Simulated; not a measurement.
# Bi2Ni4, LDA with spin-orbit coupling: a self-consistent calculation at fixed positions

Program: an electronic-structure code (development build), plane waves with its own PAW datasets. The cell is a known structure type with other elements put in, then strained and with its atoms displaced. It was generated, and needn't be a real material.

## Input

Lengths are in Å, energies in eV and positions fractional. Keys for the starting density, mixing and convergence are left out.

```yaml
crystal:
  lattice:
    - [0.131073, 3.46756, 3.692483]
    - [3.583199, 0.163702, 3.659854]
    - [3.812539, 3.664272, -0.065638]
  atoms:
    - { symbol: Bi, position: [0.013355, 0.935288, 0.010802] }
    - { symbol: Bi, position: [0.250133, 0.243357, 0.251921] }
    - { symbol: Ni, position: [0.609808, 0.61349, 0.617675] }
    - { symbol: Ni, position: [0.108471, 0.631893, 0.608492] }
    - { symbol: Ni, position: [0.626374, 0.69792, 0.115016] }
    - { symbol: Ni, position: [0.597192, 0.111036, 0.626222] }
kpoints:
  mp_grid: { grid: [5, 5, 4], shift: [0.0, 0.5, 0.0] }
magnetization:
  noncollinear: true
  spin_orbit: true
scf:
  occupations: { method: fermi_dirac }
hamiltonian:
  pseudopotentials: { kind: paw_fr }
  xc: lda
basis:
  ecutwfc: 420
```

## Result

- Free energy: -47343.7476 eV per cell, -7890.6246 eV per atom (its zero depends on the PAW datasets)
- Energy extrapolated to zero smearing: -47343.6261 eV per cell
- Valence electrons: 102
- k-points at the start of the run: 51
- Spin: spinor wavefunctions, with every site's spin moment under 0.01 μB

Electrons near each atom are the smooth valence density's integral over a sphere (radii in Å: Bi 1.40, Ni 1.38). The spheres may overlap, only waves up to 11 Å⁻¹ are summed, and the values aren't ionic charges.

| Atom | Electrons |
|---|---|
| Bi 1 | 13.02 |
| Bi 2 | 13.01 |
| Ni 3 | 17.67 |
| Ni 4 | 17.67 |
| Ni 5 | 17.79 |
| Ni 6 | 17.69 |

Long-wave Fourier components of the smooth valence density, as its integral over the cell times exp(-iG·r), in electrons:

| h k l | d, Å | Re | Im |
|---|---|---|---|
| 0 0 1 | 4.353 | -12.4 | 9.73 |
| 1 1 1 | 4.253 | -13.0 | -5.52 |
| 1 0 0 | 4.037 | -13.0 | 8.73 |
| 0 1 0 | 3.992 | -5.31 | 19.7 |
| 1 1 0 | 3.708 | -9.49 | 3.91 |
| 0 1 1 | 3.617 | 6.63 | 1.78 |
| 1 0 1 | 3.471 | 0.59 | -1.24 |
| 1 1 2 | 2.641 | 13.8 | 8.86 |
| 1 0 -1 | 2.624 | 13.3 | 3.81 |
| 1 2 1 | 2.556 | 8.37 | -11.3 |
| 0 1 -1 | 2.543 | 13.8 | 6.79 |
| 2 1 1 | 2.525 | 11.6 | -5.64 |
| 1 -1 0 | 2.387 | 10.1 | -0.30 |
| 0 1 2 | 2.261 | 21.4 | 21.9 |

This state isn't known to be the ground state.
